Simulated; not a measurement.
# Ba4Sb4Zn2, RPBE: a self-consistent calculation at fixed positions

Program: an electronic-structure code (development build), plane waves with its own PAW datasets. The cell is disordered. It was generated, and needn't be a real material.

## Input

Lengths are in Å, energies in eV and positions fractional. Keys for the starting density, mixing and convergence are left out.

```yaml
crystal:
  lattice:
    - [6.228217, 1.143723, 1.541217]
    - [0.216202, 8.190822, -0.981409]
    - [-1.151017, -0.559007, 6.75553]
  atoms:
    - { symbol: Ba, position: [0.17921, 0.83272, 0.930629] }
    - { symbol: Ba, position: [0.732385, 0.662858, 0.702734] }
    - { symbol: Ba, position: [0.096794, 0.193676, 0.380127] }
    - { symbol: Ba, position: [0.222547, 0.652003, 0.37733] }
    - { symbol: Sb, position: [0.635317, 0.915414, 0.361274] }
    - { symbol: Sb, position: [0.637866, 0.353491, 0.232389] }
    - { symbol: Sb, position: [0.941915, 0.219914, 0.894169] }
    - { symbol: Sb, position: [0.620067, 0.284874, 0.629435] }
    - { symbol: Zn, position: [0.246362, 0.428351, 0.917261] }
    - { symbol: Zn, position: [0.35888, 0.098121, 0.738333] }
kpoints:
  mp_grid: { grid: [3, 3, 3], shift: [0.0, 0.0, 0.0] }
magnetization:
  spin_polarized: false
scf:
  occupations: { method: fermi_dirac }
  lower_state_search: "off"
hamiltonian:
  pseudopotentials: { kind: paw }
  xc: rpbe
basis:
  ecutwfc: 420
```

## Result

- Free energy: -56459.1443 eV per cell, -5645.9144 eV per atom (its zero depends on the PAW datasets)
- Energy extrapolated to zero smearing: -56459.0023 eV per cell
- Valence electrons: 124
- k-points at the start of the run: 14
- Spin: not polarised

Electrons near each atom are the smooth valence density's integral over a sphere (radii in Å: Ba 1.40, Sb 1.40, Zn 1.40). The spheres may overlap, only waves up to 11 Å⁻¹ are summed, and the values aren't ionic charges.

| Atom | Electrons |
|---|---|
| Ba 1 | 7.45 |
| Ba 2 | 7.41 |
| Ba 3 | 7.41 |
| Ba 4 | 7.42 |
| Sb 5 | 13.00 |
| Sb 6 | 13.10 |
| Sb 7 | 13.14 |
| Sb 8 | 13.17 |
| Zn 9 | 11.08 |
| Zn 10 | 11.22 |

Long-wave Fourier components of the smooth valence density, as its integral over the cell times exp(-iG·r), in electrons:

| h k l | d, Å | Re | Im |
|---|---|---|---|
| 0 1 0 | 7.940 | 0.06 | -29.1 |
| 0 0 1 | 6.703 | -3.40 | 10.8 |
| 1 0 0 | 6.391 | -11.3 | 3.05 |
| 0 1 -1 | 5.771 | -19.0 | -7.55 |
| 1 1 0 | 5.507 | 7.05 | 1.07 |
| 1 0 1 | 4.865 | 28.2 | -11.1 |
| 0 1 1 | 4.652 | 3.41 | -3.90 |
| 1 -1 0 | 4.578 | -7.65 | -0.65 |
| 1 0 -1 | 4.419 | 6.68 | -19.2 |
| 1 1 -1 | 4.402 | 2.40 | 3.51 |
| 1 -1 1 | 4.174 | 13.8 | 11.8 |
| 1 1 1 | 4.122 | 12.7 | -12.1 |
| 0 2 0 | 3.970 | -18.4 | 10.6 |
| 0 2 -1 | 3.793 | -15.9 | 13.9 |

This state isn't known to be the ground state.
